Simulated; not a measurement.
# Au4Se8Na4, PBE: a self-consistent calculation at fixed positions

Program: an electronic-structure code (development build), plane waves with its own PAW datasets. The cell is strained, with displaced atoms. It was generated, and needn't be a real material.

## Input

Lengths are in Å, energies in eV and positions fractional. Keys for the starting density, mixing and convergence are left out.

```yaml
crystal:
  lattice:
    - [7.241237, -0.052137, 0.1673]
    - [-0.062451, 8.439024, 0.220522]
    - [-1.674326, 0.184025, 6.448833]
  atoms:
    - { symbol: Au, position: [0.21001, 0.634966, 0.009682] }
    - { symbol: Au, position: [0.770441, 0.119699, 0.486771] }
    - { symbol: Au, position: [0.784617, 0.385711, 0.927479] }
    - { symbol: Au, position: [0.230923, 0.876485, 0.502251] }
    - { symbol: Se, position: [0.41566, 0.818169, 0.250689] }
    - { symbol: Se, position: [0.583468, 0.336028, 0.250625] }
    - { symbol: Se, position: [0.576472, 0.15493, 0.757777] }
    - { symbol: Se, position: [0.385313, 0.675573, 0.764046] }
    - { symbol: Na, position: [0.272766, 0.34351, 0.506118] }
    - { symbol: Na, position: [0.728981, 0.869247, 0.026556] }
    - { symbol: Na, position: [0.733521, 0.625737, 0.534635] }
    - { symbol: Na, position: [0.256784, 0.127539, 0.005848] }
    - { symbol: Se, position: [0.966716, 0.589772, 0.182715] }
    - { symbol: Se, position: [0.036775, 0.055732, 0.315309] }
    - { symbol: Se, position: [0.017143, 0.418235, 0.782411] }
    - { symbol: Se, position: [0.01841, 0.951947, 0.698892] }
kpoints:
  mp_grid: { grid: [3, 2, 3], shift: [0.5, 0.5, 0.5] }
magnetization:
  spin_polarized: false
scf:
  occupations: { method: fermi_dirac }
  lower_state_search: "off"
hamiltonian:
  pseudopotentials: { kind: paw }
  xc: pbe
basis:
  ecutwfc: 420
```

## Result

- Free energy: -102300.4482 eV per cell, -6393.7780 eV per atom (its zero depends on the PAW datasets)
- Energy extrapolated to zero smearing: -102300.4381 eV per cell
- Valence electrons: 240
- k-points at the start of the run: 9
- Spin: not polarised

Electrons near each atom are the smooth valence density's integral over a sphere (radii in Å: Au 1.40, Se 1.40, Na 1.40). The spheres may overlap, only waves up to 11 Å⁻¹ are summed, and the values aren't ionic charges.

| Atom | Electrons |
|---|---|
| Au 1 | 18.11 |
| Au 2 | 17.93 |
| Au 3 | 18.07 |
| Au 4 | 18.27 |
| Se 5 | 15.09 |
| Se 6 | 14.93 |
| Se 7 | 14.99 |
| Se 8 | 15.24 |
| Na 9 | 8.20 |
| Na 10 | 8.22 |
| Na 11 | 8.21 |
| Na 12 | 8.26 |
| Se 13 | 15.10 |
| Se 14 | 15.35 |
| Se 15 | 15.41 |
| Se 16 | 15.22 |

Long-wave Fourier components of the smooth valence density, as the integral over the cell of the density times exp(-iG·r), in electrons:

| h k l | d, Å | Re | Im |
|---|---|---|---|
| 0 1 0 | 8.430 | 4.34 | 2.72 |
| 1 0 0 | 7.051 | 17.1 | -6.47 |
| 0 0 1 | 6.479 | -1.17 | 6.98 |
| 1 0 -1 | 5.429 | 2.16 | -3.53 |
| 1 -1 0 | 5.412 | -44.7 | -7.81 |
| 1 1 0 | 5.404 | 43.1 | -6.31 |
| 0 1 1 | 5.274 | -31.6 | 0.70 |
| 0 1 -1 | 5.010 | -48.8 | 11.5 |
| 1 -1 -1 | 4.662 | -10.5 | 10.2 |
| 1 1 -1 | 4.473 | -19.4 | 2.35 |
| 1 0 1 | 4.306 | -0.32 | 4.71 |
| 0 2 0 | 4.215 | 3.41 | -3.50 |
| 1 1 1 | 3.889 | -28.8 | 4.50 |
| 1 -1 1 | 3.782 | -36.6 | -9.46 |

This state isn't known to be the ground state.
